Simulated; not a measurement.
# B2Ga4, PBE: a self-consistent calculation at fixed positions

Program: an electronic-structure code (development build), plane waves with its own PAW datasets. The cell is a known structure type with other elements put in, then strained and with its atoms displaced. It was generated, and needn't be a real material.

## Input

Lengths are in Å, energies in eV and positions fractional. Keys for the starting density, mixing and convergence are left out.

```yaml
crystal:
  lattice:
    - [0.06134, 4.490126, 0.118961]
    - [5.485447, -2.169414, 0.013562]
    - [2.320858, -0.102853, -5.158418]
  atoms:
    - { symbol: B, position: [0.783655, 0.649731, 0.641023] }
    - { symbol: B, position: [0.183671, 0.389687, 0.372532] }
    - { symbol: Ga, position: [0.219637, 0.307514, 0.869048] }
    - { symbol: Ga, position: [0.895954, 0.700455, 0.111406] }
    - { symbol: Ga, position: [0.535337, 0.07059, 0.753852] }
    - { symbol: Ga, position: [0.5001, 0.970443, 0.240324] }
kpoints:
  mp_grid: { grid: [4, 4, 4], shift: [0.0, 0.5, 0.0] }
magnetization:
  spin_polarized: false
scf:
  occupations: { method: fermi_dirac }
  lower_state_search: "off"
hamiltonian:
  pseudopotentials: { kind: paw }
  xc: pbe
basis:
  ecutwfc: 420
```

## Result

- Free energy: -15436.1559 eV per cell, -2572.6926 eV per atom (its zero depends on the PAW datasets)
- Energy extrapolated to zero smearing: -15436.1019 eV per cell
- Valence electrons: 58
- k-points at the start of the run: 32
- Spin: not polarised

Electrons near each atom are the smooth valence density's integral over a sphere (radii in Å: B 1.15, Ga 1.40). The spheres may overlap, only waves up to 11 Å⁻¹ are summed, and the values aren't ionic charges.

| Atom | Electrons |
|---|---|
| B 1 | 2.03 |
| B 2 | 2.02 |
| Ga 3 | 11.76 |
| Ga 4 | 11.67 |
| Ga 5 | 11.78 |
| Ga 6 | 11.70 |

Long-wave Fourier components of the smooth valence density, as its integral over the cell times exp(-iG·r), in electrons:

| h k l | d, Å | Re | Im |
|---|---|---|---|
| 0 0 1 | 5.183 | 14.2 | 1.15 |
| 0 1 0 | 5.056 | 10.7 | -2.17 |
| 0 1 1 | 4.669 | 16.1 | -0.46 |
| 1 0 0 | 4.171 | -9.20 | -1.50 |
| 1 -1 0 | 4.031 | -6.20 | -4.29 |
| 1 -1 -1 | 3.557 | 10.1 | -8.41 |
| 1 0 1 | 3.452 | 12.1 | -5.48 |
| 1 0 -1 | 3.079 | -0.97 | 1.59 |
| 0 1 -1 | 3.060 | -18.5 | 1.89 |
| 1 -1 1 | 2.905 | 2.21 | 0.65 |
| 0 1 2 | 2.805 | 1.81 | 2.70 |
| 1 1 1 | 2.799 | -14.9 | 4.72 |
| 1 -2 -1 | 2.764 | -14.7 | 2.30 |
| 1 1 0 | 2.756 | -32.6 | 10.1 |

This state isn't known to be the ground state.
